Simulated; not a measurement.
# O3ReCe, r2SCAN: a self-consistent calculation at fixed positions

Program: an electronic-structure code (development build), plane waves with its own PAW datasets. The cell is a known structure type with other elements put in, then strained and with its atoms displaced. It was generated, and needn't be a real material.

## Input

Lengths are in Å, energies in eV and positions fractional. Keys for the starting density, mixing and convergence are left out.

```yaml
crystal:
  lattice:
    - [4.056361, 0.074998, 0.015176]
    - [0.074998, 4.123327, 0.003582]
    - [0.015176, 0.003582, 3.982855]
  atoms:
    - { symbol: O, position: [0.491219, 0.50416, 0.008558] }
    - { symbol: O, position: [0.999128, 0.501079, 0.504861] }
    - { symbol: O, position: [0.495297, 0.003753, 0.499464] }
    - { symbol: Re, position: [0.497006, 0.503481, 0.504508] }
    - { symbol: Ce, position: [0.987359, 0.993493, 0.993552] }
kpoints:
  mp_grid: { grid: [5, 5, 5], shift: [0.0, 0.0, 0.5] }
magnetization:
  spin_polarized: false
scf:
  occupations: { method: fermi_dirac, width: 0.0191 }
  lower_state_search: standard
hamiltonian:
  pseudopotentials: { kind: paw }
  xc: r2scan
basis:
  ecutwfc: 500
```

## Result

- Free energy: -19178.5156 eV per cell, -3835.7031 eV per atom (its zero depends on the PAW datasets)
- Energy extrapolated to zero smearing: -19178.5098 eV per cell
- Valence electrons: 45
- k-points at the start of the run: 63
- Spin: not polarised

Electrons near each atom are the smooth valence density's integral over a sphere (radii in Å: O 0.95, Re 1.40, Ce 1.40). The spheres may overlap, only waves up to 11 Å⁻¹ are summed, and the values aren't ionic charges.

| Atom | Electrons |
|---|---|
| O 1 | 5.78 |
| O 2 | 5.76 |
| O 3 | 5.74 |
| Re 4 | 14.16 |
| Ce 5 | 9.18 |

Long-wave Fourier components of the smooth valence density, as its integral over the cell times exp(-iG·r), in electrons:

| h k l | d, Å | Re | Im |
|---|---|---|---|
| 0 1 0 | 4.121 | -8.89 | 0.57 |
| 1 0 0 | 4.054 | -8.89 | -0.06 |
| 0 0 1 | 3.983 | -8.90 | 0.44 |
| 1 1 0 | 2.945 | 8.02 | 0.62 |
| 0 1 1 | 2.866 | 7.65 | 0.23 |
| 0 1 -1 | 2.862 | 7.65 | 0.16 |
| 1 0 1 | 2.852 | 7.57 | 0.68 |
| 1 -1 0 | 2.839 | 7.49 | 0.54 |
| 1 0 -1 | 2.831 | 7.51 | 0.01 |
| 1 1 1 | 2.375 | 7.82 | 0.48 |
| 1 1 -1 | 2.360 | 7.78 | 0.49 |
| 1 -1 1 | 2.316 | 7.61 | 0.37 |
| 1 -1 -1 | 2.307 | 7.56 | 0.41 |
| 0 2 0 | 2.061 | 16.0 | -0.42 |

This state isn't known to be the ground state.
